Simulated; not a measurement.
# Te4Ni2, RPBE: a self-consistent calculation at fixed positions

Program: an electronic-structure code (development build), plane waves with its own PAW datasets. The cell is strained, with displaced atoms. It was generated, and needn't be a real material.

## Input

Lengths are in Å, energies in eV and positions fractional. Keys for the starting density, mixing and convergence are left out.

```yaml
crystal:
  lattice:
    - [5.880984, 3.187064, -0.088373]
    - [-2.105478, 3.438472, -0.059828]
    - [-0.01958, -0.106083, 5.338497]
  atoms:
    - { symbol: Te, position: [0.147155, 0.51483, 0.253211] }
    - { symbol: Te, position: [0.638904, 0.017823, 0.245576] }
    - { symbol: Te, position: [0.382689, 0.055311, 0.74532] }
    - { symbol: Te, position: [0.838815, 0.500931, 0.767679] }
    - { symbol: Ni, position: [0.021876, 0.037003, 0.019606], spin: 2, spin_axis: [0.62719, 0.72979, 0.27209] }
    - { symbol: Ni, position: [0.465014, 0.530628, 0.025571], spin: 2, spin_axis: [0.09632, -0.38388, -0.91834] }
kpoints:
  mp_grid: { grid: [3, 5, 4], shift: [0.5, 0.5, 0.5] }
magnetization:
  noncollinear: true
  spin_orbit: false
scf:
  occupations: { method: fermi_dirac }
hamiltonian:
  pseudopotentials: { kind: paw }
  xc: rpbe
basis:
  ecutwfc: 420
```

## Result

- Free energy: -39645.1155 eV per cell, -6607.5192 eV per atom (its zero depends on the PAW datasets)
- Energy extrapolated to zero smearing: -39645.0589 eV per cell
- Valence electrons: 100
- k-points at the start of the run: 30
- Spin: spinor wavefunctions, with every site's spin moment under 0.01 μB

Electrons near each atom are the smooth valence density's integral over a sphere (radii in Å: Te 1.40, Ni 1.38). The spheres may overlap, only waves up to 11 Å⁻¹ are summed, and the values aren't ionic charges.

| Atom | Electrons |
|---|---|
| Te 1 | 14.15 |
| Te 2 | 14.05 |
| Te 3 | 14.07 |
| Te 4 | 13.99 |
| Ni 5 | 17.66 |
| Ni 6 | 17.85 |

Long-wave Fourier components of the smooth valence density, as its integral over the cell times exp(-iG·r), in electrons:

| h k l | d, Å | Re | Im |
|---|---|---|---|
| 1 0 0 | 6.678 | -3.26 | -3.99 |
| 0 0 1 | 5.335 | 33.4 | -4.69 |
| 1 0 -1 | 4.225 | 4.12 | -2.14 |
| 1 0 1 | 4.113 | -2.30 | -5.13 |
| 0 1 0 | 4.025 | -0.86 | -4.67 |
| 1 -1 0 | 3.531 | 2.57 | 3.99 |
| 1 1 0 | 3.369 | 1.71 | -0.09 |
| 2 0 0 | 3.339 | 18.6 | 1.67 |
| 0 1 -1 | 3.263 | -4.15 | -0.54 |
| 0 1 1 | 3.166 | 2.15 | -0.50 |
| 1 -1 1 | 2.962 | 55.3 | 6.18 |
| 1 -1 -1 | 2.928 | -4.91 | 5.91 |
| 1 1 -1 | 2.901 | -0.56 | 1.97 |
| 2 0 -1 | 2.866 | 58.0 | 5.15 |

This state isn't known to be the ground state.
